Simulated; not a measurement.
# Co2Se2, PBE: a self-consistent calculation at fixed positions

Program: an electronic-structure code (development build), plane waves with its own PAW datasets. The cell is strained, with displaced atoms. It was generated, and needn't be a real material.

## Input

Lengths are in Å, energies in eV and positions fractional. Keys for the starting density, mixing and convergence are left out.

```yaml
crystal:
  lattice:
    - [1.761973, 3.148734, -0.100357]
    - [-1.793555, 3.166969, -0.113592]
    - [0.019329, -0.180401, 5.168897]
  atoms:
    - { symbol: Co, position: [0.970244, 0.021354, 0.071452] }
    - { symbol: Co, position: [0.960352, 0.001312, 0.509993] }
    - { symbol: Se, position: [0.424787, 0.269836, 0.216169] }
    - { symbol: Se, position: [0.606618, 0.674836, 0.709482] }
kpoints:
  mp_grid: { grid: [6, 6, 4], shift: [0.0, 0.0, 0.5] }
magnetization:
  spin_polarized: false
scf:
  occupations: { method: fermi_dirac }
  lower_state_search: "off"
hamiltonian:
  pseudopotentials: { kind: paw }
  xc: pbe
basis:
  ecutwfc: 420
```

## Result

- Free energy: -21188.6760 eV per cell, -5297.1690 eV per atom (its zero depends on the PAW datasets)
- Energy extrapolated to zero smearing: -21188.6060 eV per cell
- Valence electrons: 66
- k-points at the start of the run: 72
- Spin: not polarised

Electrons near each atom are the smooth valence density's integral over a sphere (radii in Å: Co 1.39, Se 1.40). The spheres may overlap, only waves up to 11 Å⁻¹ are summed, and the values aren't ionic charges.

| Atom | Electrons |
|---|---|
| Co 1 | 17.65 |
| Co 2 | 17.28 |
| Se 3 | 16.05 |
| Se 4 | 15.24 |

Long-wave Fourier components of the smooth valence density, as the integral over the cell of the density times exp(-iG·r), in electrons:

| h k l | d, Å | Re | Im |
|---|---|---|---|
| 0 0 1 | 5.160 | -2.06 | -5.79 |
| 1 1 0 | 3.152 | 19.5 | 3.33 |
| 0 1 0 | 3.110 | 19.2 | -3.00 |
| 1 0 0 | 3.084 | 6.53 | 7.46 |
| 1 1 -1 | 2.776 | -20.4 | 5.40 |
| 0 1 -1 | 2.712 | 18.9 | 1.93 |
| 1 0 -1 | 2.680 | 8.78 | -0.14 |
| 0 1 1 | 2.618 | -19.1 | -13.1 |
| 1 0 1 | 2.616 | -10.4 | -6.57 |
| 1 1 1 | 2.611 | 17.4 | -0.82 |
| 0 0 2 | 2.580 | 1.29 | -19.4 |
| 1 1 -2 | 2.067 | 19.5 | 9.74 |
| 0 1 -2 | 2.026 | 20.5 | 6.75 |
| 1 0 -2 | 2.006 | 24.1 | 5.27 |

This state isn't known to be the ground state. Spin polarisation was switched off, and a magnetic state may lie much lower.
